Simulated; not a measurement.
# Ta2V2As2, r2SCAN: a self-consistent calculation at fixed positions

Program: an electronic-structure code (development build), plane waves with its own PAW datasets. The cell is a known structure type with other elements put in, at an estimated volume. It was generated, and needn't be a real material.

## Input

Lengths are in Å, energies in eV and positions fractional. Keys for the starting density, mixing and convergence are left out.

```yaml
crystal:
  lattice:
    - [3.773169, 0.0, 0.0]
    - [0.0, 3.773169, 0.0]
    - [0.0, 0.0, 6.572127]
  atoms:
    - { symbol: Ta, position: [0.0, 0.5, 0.351] }
    - { symbol: Ta, position: [0.5, 0.0, 0.649] }
    - { symbol: V, position: [0.0, 0.0, 0.0] }
    - { symbol: V, position: [0.5, 0.5, 0.0] }
    - { symbol: As, position: [0.0, 0.5, 0.727] }
    - { symbol: As, position: [0.5, 0.0, 0.273] }
kpoints:
  mp_grid: { grid: [5, 5, 3], shift: [0.5, 0.5, 0.5] }
magnetization:
  spin_polarized: false
scf:
  occupations: { method: fermi_dirac }
  lower_state_search: "off"
hamiltonian:
  pseudopotentials: { kind: paw }
  xc: r2scan
basis:
  ecutwfc: 500
```

## Result

- Free energy: -35454.3825 eV per cell, -5909.0637 eV per atom (its zero depends on the PAW datasets)
- Energy extrapolated to zero smearing: -35454.3190 eV per cell
- Valence electrons: 82
- k-points at the start of the run: 12
- Spin: not polarised

Electrons near each atom are the smooth valence density's integral over a sphere (radii in Å: Ta 1.40, V 1.40, As 1.40). The spheres may overlap, only waves up to 11 Å⁻¹ are summed, and the values aren't ionic charges.

| Atom | Electrons |
|---|---|
| Ta 1 | 11.24 |
| Ta 2 | 11.24 |
| V 3 | 12.44 |
| V 4 | 12.44 |
| As 5 | 14.68 |
| As 6 | 14.68 |

Long-wave Fourier components of the smooth valence density, as its integral over the cell times exp(-iG·r), in electrons:

| h k l | d, Å | Re | Im |
|---|---|---|---|
| 0 0 1 | 6.572 | 6.38 | 0.00 |
| 0 0 2 | 3.286 | -6.82 | 0.00 |
| 0 1 1 | 3.272 | 0.00 | -9.33 |
| 0 1 -1 | 3.272 | 0.00 | 9.33 |
| 1 0 1 | 3.272 | 0.00 | 9.33 |
| 1 0 -1 | 3.272 | 0.00 | -9.33 |
| 1 1 0 | 2.668 | -14.7 | 0.00 |
| 1 -1 0 | 2.668 | -14.7 | 0.00 |
| 0 1 2 | 2.478 | 0.00 | -4.48 |
| 0 1 -2 | 2.478 | 0.00 | 4.48 |
| 1 0 2 | 2.478 | 0.00 | 4.48 |
| 1 0 -2 | 2.478 | 0.00 | -4.48 |
| 1 1 1 | 2.472 | 22.7 | 0.00 |
| 1 1 -1 | 2.472 | 22.7 | 0.00 |

This state isn't known to be the ground state.
